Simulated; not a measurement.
# C8Au2Sc2F4, a composed functional: a self-consistent calculation at fixed positions

Program: an electronic-structure code (development build), plane waves with its own PAW datasets. The cell is a stack of two films. It was generated, and needn't be a real material.

## Input

Lengths are in Å, energies in eV and positions fractional. Keys for the starting density, mixing and convergence are left out.

```yaml
crystal:
  lattice:
    - [2.878514, -0.000907, -0.002251]
    - [0.825399, -2.659277, -0.000938]
    - [-0.016965, 0.002394, 21.701362]
  atoms:
    - { symbol: C, position: [0.533875, 0.495661, 0.046883] }
    - { symbol: C, position: [0.01649, 0.024499, 0.110656] }
    - { symbol: C, position: [0.526383, 0.497655, 0.177939] }
    - { symbol: C, position: [0.034964, 0.01176, 0.239146] }
    - { symbol: C, position: [0.01698, 0.493344, 0.017028] }
    - { symbol: C, position: [0.541399, 0.980294, 0.080002] }
    - { symbol: C, position: [0.017737, 0.504326, 0.142946] }
    - { symbol: C, position: [0.522391, 0.024336, 0.211428] }
    - { symbol: Au, position: [0.891063, 0.574471, 0.416838] }
    - { symbol: Au, position: [0.223198, 0.932295, 0.770666] }
    - { symbol: Sc, position: [0.582347, 0.238677, 0.945451] }
    - { symbol: Sc, position: [0.567407, 0.278359, 0.593732] }
    - { symbol: F, position: [0.892334, 0.596938, 0.295033] }
    - { symbol: F, position: [0.239603, 0.892463, 0.64659] }
    - { symbol: F, position: [0.881777, 0.596602, 0.538282] }
    - { symbol: F, position: [0.256013, 0.903587, 0.890089] }
kpoints:
  mp_grid: { grid: [7, 7, 1], shift: [0.0, 0.5, 0.5] }
magnetization:
  spin_polarized: false
scf:
  occupations: { method: gaussian, width: 0.0217 }
  lower_state_search: "off"
hamiltonian:
  pseudopotentials: { kind: paw }
  xc: { exchange: rpbe, correlation: none }
basis:
  ecutwfc: 420
```

## Result

- Free energy: -35455.3488 eV per cell, -2215.9593 eV per atom (its zero depends on the PAW datasets)
- Energy extrapolated to zero smearing: -35455.3472 eV per cell
- Valence electrons: 120
- k-points at the start of the run: 25
- Spin: not polarised

Electrons near each atom are the smooth valence density's integral over a sphere (radii in Å: C 1.06, Au 1.40, Sc 1.40, F 0.96). The spheres may overlap, only waves up to 11 Å⁻¹ are summed, and the values aren't ionic charges.

| Atom | Electrons |
|---|---|
| C 1 | 4.59 |
| C 2 | 4.62 |
| C 3 | 4.49 |
| C 4 | 3.87 |
| C 5 | 4.20 |
| C 6 | 4.58 |
| C 7 | 4.53 |
| C 8 | 4.54 |
| Au 9 | 17.70 |
| Au 10 | 17.74 |
| Sc 11 | 10.30 |
| Sc 12 | 10.43 |
| F 13 | 6.60 |
| F 14 | 6.79 |
| F 15 | 6.80 |
| F 16 | 6.80 |

Long-wave Fourier components of the smooth valence density, as its integral over the cell times exp(-iG·r), in electrons:

| h k l | d, Å | Re | Im |
|---|---|---|---|
| 0 0 1 | 21.701 | -0.60 | 3.45 |
| 0 0 2 | 10.851 | 2.58 | -0.71 |
| 0 0 3 | 7.234 | -2.30 | -3.80 |
| 0 0 4 | 5.425 | -2.34 | 2.71 |
| 0 0 5 | 4.340 | 18.4 | 6.57 |
| 0 0 6 | 3.617 | -31.4 | 13.1 |
| 0 0 7 | 3.100 | -1.22 | -4.92 |
| 1 0 0 | 2.749 | 7.76 | -1.70 |
| 1 0 -1 | 2.728 | -33.7 | -1.71 |
| 1 0 1 | 2.727 | 9.09 | -20.7 |
| 0 0 8 | 2.713 | -3.74 | -26.2 |
| 1 0 -2 | 2.666 | -0.98 | 7.94 |
| 1 0 2 | 2.664 | -5.21 | 27.2 |
| 0 1 0 | 2.659 | -0.78 | 8.80 |

This state isn't known to be the ground state.
